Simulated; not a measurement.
# S2CuSc, a composed functional: a self-consistent calculation at fixed positions

Program: an electronic-structure code (development build), plane waves with its own PAW datasets. The cell is disordered. It was generated, and needn't be a real material.

## Input

Lengths are in Å, energies in eV and positions fractional. Keys for the starting density, mixing and convergence are left out.

```yaml
crystal:
  lattice:
    - [4.571054, -0.549298, -0.522291]
    - [0.655525, 3.443984, -0.556666]
    - [0.938132, -0.110772, 4.664552]
  atoms:
    - { symbol: S, position: [0.432881, 0.456414, 0.158064] }
    - { symbol: S, position: [0.681725, 0.439708, 0.57635] }
    - { symbol: Cu, position: [0.898107, 0.787984, 0.191249] }
    - { symbol: Sc, position: [0.197994, 0.05743, 0.695954] }
kpoints:
  mp_grid: { grid: [4, 5, 4], shift: [0.0, 0.5, 0.5] }
magnetization:
  spin_polarized: false
scf:
  occupations: { method: cold, width: 0.0616 }
  lower_state_search: "off"
hamiltonian:
  pseudopotentials: { kind: paw }
  xc:
    exchange: { pbe: { weight: 1.0, kappa: 1.265, mu: 0.1492 } }
    correlation: pbe
basis:
  ecutwfc: 420
```

## Result

- Free energy: -10493.3328 eV per cell, -2623.3332 eV per atom (its zero depends on the PAW datasets)
- Energy extrapolated to zero smearing: -10493.3332 eV per cell
- Valence electrons: 42
- k-points at the start of the run: 40
- Spin: not polarised

Electrons near each atom are the smooth valence density's integral over a sphere (radii in Å: S 1.32, Cu 1.40, Sc 1.40). The spheres may overlap, only waves up to 11 Å⁻¹ are summed, and the values aren't ionic charges.

| Atom | Electrons |
|---|---|
| S 1 | 5.21 |
| S 2 | 5.28 |
| Cu 3 | 18.24 |
| Sc 4 | 9.28 |

Long-wave Fourier components of the smooth valence density, as the integral over the cell of the density times exp(-iG·r), in electrons:

| h k l | d, Å | Re | Im |
|---|---|---|---|
| 0 0 1 | 4.689 | 1.91 | -9.45 |
| 1 0 0 | 4.594 | 10.5 | 4.29 |
| 0 1 0 | 3.498 | 4.06 | 10.5 |
| 1 0 1 | 3.459 | 15.5 | -5.45 |
| 1 0 -1 | 3.129 | -8.56 | 9.89 |
| 0 1 -1 | 3.027 | -15.2 | 3.08 |
| 1 1 0 | 2.925 | -2.22 | 7.01 |
| 1 -1 0 | 2.660 | 16.2 | -14.8 |
| 0 1 1 | 2.623 | 14.2 | 8.39 |
| 1 1 -1 | 2.552 | -20.4 | 3.87 |
| 1 -1 1 | 2.504 | 0.43 | -7.78 |
| 1 1 1 | 2.417 | 15.1 | 11.6 |
| 0 0 2 | 2.344 | -13.0 | -14.2 |
| 2 0 0 | 2.297 | -0.20 | 9.15 |

This state isn't known to be the ground state.
